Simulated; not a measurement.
# H2YbCaCN2, r2SCAN: a self-consistent calculation at fixed positions

Program: an electronic-structure code (development build), plane waves with its own PAW datasets. The cell is a stack of two films. It was generated, and needn't be a real material.

## Input

Lengths are in Å, energies in eV and positions fractional. Keys for the starting density, mixing and convergence are left out.

```yaml
crystal:
  lattice:
    - [3.79349, -0.008352, 0.0773]
    - [-1.903978, 3.300636, -0.085287]
    - [0.173681, -0.120995, 8.705033]
  atoms:
    - { symbol: H, position: [0.816926, 0.91493, 0.095524] }
    - { symbol: H, position: [0.143683, 0.575024, 0.276776] }
    - { symbol: Yb, position: [0.063781, 0.495028, 0.079679] }
    - { symbol: Ca, position: [0.482017, 0.289856, 0.77829] }
    - { symbol: C, position: [0.083317, 0.631115, 0.505553] }
    - { symbol: "N", position: [0.791943, 0.957698, 0.853246] }
    - { symbol: "N", position: [0.137186, 0.650199, 0.763514] }
kpoints:
  mp_grid: { grid: [6, 6, 2], shift: [0.0, 0.5, 0.5] }
magnetization:
  spin_polarized: false
scf:
  occupations: { method: fermi_dirac }
  lower_state_search: standard
hamiltonian:
  pseudopotentials: { kind: paw }
  xc: r2scan
basis:
  ecutwfc: 500
```

## Result

- Free energy: -16669.4017 eV per cell, -2381.3431 eV per atom (its zero depends on the PAW datasets)
- Energy extrapolated to zero smearing: -16669.2845 eV per cell
- Valence electrons: 50
- k-points at the start of the run: 36
- Spin: not polarised

Electrons near each atom are the smooth valence density's integral over a sphere (radii in Å: H 0.66, Yb 1.40, Ca 1.40, C 1.06, N 1.02). The spheres may overlap, only waves up to 11 Å⁻¹ are summed, and the values aren't ionic charges.

| Atom | Electrons |
|---|---|
| H 1 | 0.70 |
| H 2 | 0.68 |
| Yb 3 | 22.16 |
| Ca 4 | 9.05 |
| C 5 | 2.87 |
| N 6 | 4.56 |
| N 7 | 4.56 |

Long-wave Fourier components of the smooth valence density, as its integral over the cell times exp(-iG·r), in electrons:

| h k l | d, Å | Re | Im |
|---|---|---|---|
| 0 0 1 | 8.697 | 21.6 | 5.37 |
| 0 0 2 | 4.349 | 0.75 | -9.63 |
| 0 1 0 | 3.296 | -18.9 | 0.05 |
| 1 -1 0 | 3.291 | -17.6 | 4.68 |
| 1 0 0 | 3.281 | 16.1 | -7.60 |
| 1 -1 1 | 3.129 | -2.25 | 15.6 |
| 0 1 -1 | 3.111 | -13.3 | -9.42 |
| 1 0 1 | 3.091 | 8.98 | -13.0 |
| 0 1 1 | 3.054 | -8.53 | 5.55 |
| 1 0 -1 | 3.049 | 14.3 | 8.39 |
| 1 -1 -1 | 3.030 | -16.6 | 0.54 |
| 0 0 3 | 2.899 | -7.39 | -22.6 |
| 1 -1 2 | 2.688 | -2.69 | 19.6 |
| 0 1 -2 | 2.663 | -7.05 | -11.3 |

This state isn't known to be the ground state.
